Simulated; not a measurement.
# YSi6, r2SCAN: a self-consistent calculation at fixed positions

Program: an electronic-structure code (development build), plane waves with its own PAW datasets. The cell is a known structure type with other elements put in, then strained and with its atoms displaced. It was generated, and needn't be a real material.

## Input

Lengths are in Å, energies in eV and positions fractional. Keys for the starting density, mixing and convergence are left out.

```yaml
crystal:
  lattice:
    - [5.037062, -0.046907, 0.003156]
    - [-0.046907, 5.105643, 0.089984]
    - [0.003156, 0.089984, 5.072563]
  atoms:
    - { symbol: "Y", position: [0.988881, 0.98392, 0.010672] }
    - { symbol: Si, position: [0.219847, 0.49197, 0.502553] }
    - { symbol: Si, position: [0.505235, 0.198218, 0.48433] }
    - { symbol: Si, position: [0.801391, 0.50673, 0.507825] }
    - { symbol: Si, position: [0.488048, 0.768781, 0.510666] }
    - { symbol: Si, position: [0.521166, 0.522231, 0.172479] }
    - { symbol: Si, position: [0.491478, 0.451021, 0.799818] }
kpoints:
  mp_grid: { grid: [4, 4, 4], shift: [0.5, 0.0, 0.5] }
magnetization:
  spin_polarized: false
scf:
  occupations: { method: fermi_dirac }
  lower_state_search: "off"
hamiltonian:
  pseudopotentials: { kind: paw }
  xc: r2scan
basis:
  ecutwfc: 500
```

## Result

- Free energy: -7681.9163 eV per cell, -1097.4166 eV per atom (its zero depends on the PAW datasets)
- Energy extrapolated to zero smearing: -7681.8592 eV per cell
- Valence electrons: 35
- k-points at the start of the run: 32
- Spin: not polarised

Electrons near each atom are the smooth valence density's integral over a sphere (radii in Å: Y 1.40, Si 1.40). The spheres may overlap, only waves up to 11 Å⁻¹ are summed, and the values aren't ionic charges.

| Atom | Electrons |
|---|---|
| Y 1 | 8.59 |
| Si 2 | 4.81 |
| Si 3 | 4.47 |
| Si 4 | 4.51 |
| Si 5 | 4.71 |
| Si 6 | 4.47 |
| Si 7 | 4.85 |

Long-wave Fourier components of the smooth valence density, as its integral over the cell times exp(-iG·r), in electrons:

| h k l | d, Å | Re | Im |
|---|---|---|---|
| 0 1 0 | 5.103 | -1.36 | 0.50 |
| 0 0 1 | 5.070 | -0.49 | -0.25 |
| 1 0 0 | 5.036 | -1.20 | 0.55 |
| 0 1 1 | 3.662 | 8.10 | -0.16 |
| 1 -1 0 | 3.618 | 7.97 | -0.47 |
| 1 0 1 | 3.576 | 7.58 | 0.20 |
| 1 0 -1 | 3.570 | 6.96 | 1.15 |
| 1 1 0 | 3.552 | 7.65 | 1.19 |
| 0 1 -1 | 3.535 | 6.89 | 1.13 |
| 1 -1 -1 | 2.979 | 6.67 | -0.06 |
| 1 1 1 | 2.945 | 6.09 | 0.57 |
| 1 -1 1 | 2.913 | 6.63 | -0.59 |
| 1 1 -1 | 2.874 | 6.51 | 1.05 |
| 0 2 0 | 2.551 | 5.59 | 0.83 |

This state isn't known to be the ground state.
